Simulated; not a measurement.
# Ge2Cd2Ba, PBE: a self-consistent calculation at fixed positions

Program: an electronic-structure code (development build), plane waves with its own PAW datasets. The cell is strained, with displaced atoms. It was generated, and needn't be a real material.

## Input

Lengths are in Å, energies in eV and positions fractional. Keys for the starting density, mixing and convergence are left out.

```yaml
crystal:
  lattice:
    - [0.0213, 4.761233, -0.039247]
    - [4.719872, 0.0213, -0.032331]
    - [2.410119, 2.439255, -5.824565]
  atoms:
    - { symbol: Ge, position: [0.354504, 0.394147, 0.186065] }
    - { symbol: Ge, position: [0.624785, 0.640075, 0.771699] }
    - { symbol: Cd, position: [0.652155, 0.196646, 0.549726] }
    - { symbol: Cd, position: [0.274734, 0.816696, 0.486253] }
    - { symbol: Ba, position: [0.069706, 0.063026, 0.942901] }
kpoints:
  mp_grid: { grid: [4, 4, 3], shift: [0.0, 0.5, 0.0] }
magnetization:
  spin_polarized: false
scf:
  occupations: { method: fermi_dirac }
  lower_state_search: "off"
hamiltonian:
  pseudopotentials: { kind: paw }
  xc: pbe
basis:
  ecutwfc: 420
```

## Result

- Free energy: -31048.9338 eV per cell, -6209.7868 eV per atom (its zero depends on the PAW datasets)
- Energy extrapolated to zero smearing: -31048.9044 eV per cell
- Valence electrons: 78
- k-points at the start of the run: 24
- Spin: not polarised

Electrons near each atom are the smooth valence density's integral over a sphere (radii in Å: Ge 1.40, Cd 1.40, Ba 1.40). The spheres may overlap, only waves up to 11 Å⁻¹ are summed, and the values aren't ionic charges.

| Atom | Electrons |
|---|---|
| Ge 1 | 12.88 |
| Ge 2 | 13.03 |
| Cd 3 | 18.86 |
| Cd 4 | 18.76 |
| Ba 5 | 7.42 |

Long-wave Fourier components of the smooth valence density, as its integral over the cell times exp(-iG·r), in electrons:

| h k l | d, Å | Re | Im |
|---|---|---|---|
| 0 0 1 | 5.788 | -21.2 | 7.28 |
| 1 0 1 | 4.428 | -8.66 | -3.84 |
| 0 1 1 | 4.391 | -19.9 | 0.17 |
| 1 0 0 | 4.378 | -22.0 | -6.26 |
| 0 1 0 | 4.350 | 0.80 | -0.93 |
| 1 1 1 | 3.366 | -1.30 | -1.95 |
| 1 -1 0 | 3.337 | -3.57 | -4.41 |
| 1 0 2 | 3.022 | 7.09 | 2.12 |
| 0 1 2 | 3.007 | 7.61 | 2.01 |
| 1 0 -1 | 2.974 | 26.8 | 1.90 |
| 0 1 -1 | 2.967 | -3.02 | -5.57 |
| 1 1 2 | 2.937 | 38.3 | 1.06 |
| 0 0 2 | 2.894 | 10.1 | -7.66 |
| 1 -1 1 | 2.893 | 34.5 | 7.01 |

This state isn't known to be the ground state.
